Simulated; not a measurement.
# Se2, a composed functional: a self-consistent calculation at fixed positions

Program: an electronic-structure code (development build), plane waves with its own PAW datasets. The system is an isolated atom, molecule or cluster in a periodic box.

## Input

Lengths are in Å, energies in eV and positions fractional. Keys for the starting density, mixing and convergence are left out.

```yaml
crystal:
  lattice:
    - [12.083327, 0.0, 0.0]
    - [0.0, 10.621809, 0.0]
    - [0.0, 0.0, 11.077384]
  atoms:
    - { symbol: Se, position: [0.175237, 0.692343, 0.530601] }
    - { symbol: Se, position: [0.002165, 0.514492, 0.493159] }
kpoints:
  mp_grid: { grid: [1, 1, 1], shift: [0.0, 0.0, 0.0] }
magnetization:
  spin_polarized: false
scf:
  occupations: { method: methfessel_paxton, width: 0.1375 }
  lower_state_search: "off"
hamiltonian:
  pseudopotentials: { kind: paw }
  xc:
    exchange: { pbe: { weight: 1.0, kappa: 0.684, mu: 0.1605 } }
    correlation: lyp
basis:
  ecutwfc: 420
```

## Result

- Free energy: -10870.2880 eV per cell, -5435.1440 eV per atom (its zero depends on the PAW datasets)
- Energy extrapolated to zero smearing: -10870.2686 eV per cell
- Valence electrons: 32
- k-points at the start of the run: 1
- Spin: not polarised

Electrons near each atom are the smooth valence density's integral over a sphere (radii in Å: Se 1.40). The spheres may overlap, only waves up to 11 Å⁻¹ are summed, and the values aren't ionic charges.

| Atom | Electrons |
|---|---|
| Se 1 | 14.45 |
| Se 2 | 14.45 |

Long-wave Fourier components of the smooth valence density, as its integral over the cell times exp(-iG·r), in electrons:

| h k l | d, Å | Re | Im |
|---|---|---|---|
| 1 0 0 | 12.083 | 22.6 | -14.1 |
| 0 0 1 | 11.077 | -30.5 | 2.28 |
| 0 1 0 | 10.622 | -20.8 | 15.8 |
| 1 0 1 | 8.165 | -19.1 | 14.0 |
| 1 0 -1 | 8.165 | -24.2 | 12.7 |
| 1 1 0 | 7.978 | -4.85 | 12.8 |
| 1 -1 0 | 7.978 | -29.7 | -2.75 |
| 0 1 1 | 7.667 | 17.4 | -15.4 |
| 0 1 -1 | 7.667 | 22.5 | -14.6 |
| 1 1 1 | 6.474 | 2.87 | -9.66 |
| 1 1 -1 | 6.474 | 6.83 | -14.6 |
| 1 -1 1 | 6.474 | 28.7 | 0.51 |
| 1 -1 -1 | 6.474 | 28.2 | 4.75 |
| 2 0 0 | 6.042 | 5.88 | -12.0 |

This state isn't known to be the ground state.
